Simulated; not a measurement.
# ZnY, a composed functional: a self-consistent calculation at fixed positions

Program: an electronic-structure code (development build), plane waves with its own PAW datasets. The cell is a known structure type with other elements put in, then strained and with its atoms displaced. It was generated, and needn't be a real material.

## Input

Lengths are in Å, energies in eV and positions fractional. Keys for the starting density, mixing and convergence are left out.

```yaml
crystal:
  lattice:
    - [3.713986, -0.002737, -0.001019]
    - [-0.002737, 3.715467, -0.004571]
    - [-0.001019, -0.004571, 3.702088]
  atoms:
    - { symbol: Zn, position: [0.998479, 0.987837, 0.978778] }
    - { symbol: "Y", position: [0.494517, 0.521203, 0.513852] }
kpoints:
  mp_grid: { grid: [3, 3, 3], shift: [0, 0, 0] }
magnetization:
  spin_polarized: false
scf:
  occupations: { method: gaussian, width: 0.0235 }
hamiltonian:
  pseudopotentials: { kind: paw }
  xc: { preset: r2scan0, exx: 0.176 }
basis:
  ecutwfc: 500
```

## Result

The hybrid ran on the mesh above. Its free energy and density were then corrected to a 5×5×5 mesh, by adding the change that an r2SCAN run showed between the two meshes.

- Free energy: -7184.6703 eV per cell, -3592.3351 eV per atom (its zero depends on the PAW datasets)
- Valence electrons: 23
- k-points at the start of the run: 14
- Spin: not polarised

Electrons near each atom are the smooth valence density's integral over a sphere (radii in Å: Zn 1.40, Y 1.40). The spheres may overlap, only waves up to 11 Å⁻¹ are summed, and the values aren't ionic charges.

| Atom | Electrons |
|---|---|
| Zn 1 | 11.20 |
| Y 2 | 8.71 |

Long-wave Fourier components of the smooth valence density, as its integral over the cell times exp(-iG·r), in electrons:

| h k l | d, Å | Re | Im |
|---|---|---|---|
| 0 1 0 | 3.716 | 3.06 | 1.59 |
| 1 0 0 | 3.714 | 3.06 | -0.13 |
| 0 0 1 | 3.702 | 3.01 | 1.83 |
| 1 -1 0 | 2.629 | 12.1 | 0.20 |
| 0 1 -1 | 2.626 | 12.1 | -0.64 |
| 1 1 0 | 2.625 | 12.1 | 0.25 |
| 1 0 -1 | 2.623 | 12.1 | -0.44 |
| 1 0 1 | 2.621 | 12.1 | 0.89 |
| 0 1 1 | 2.619 | 11.8 | 0.69 |
| 1 -1 1 | 2.145 | 3.36 | 0.17 |
| 1 1 -1 | 2.143 | 3.35 | -0.27 |
| 1 -1 -1 | 2.142 | 3.34 | -2.18 |
| 1 1 1 | 2.139 | 3.27 | 2.07 |
| 0 2 0 | 1.858 | 8.32 | 0.28 |

This state isn't known to be the ground state.
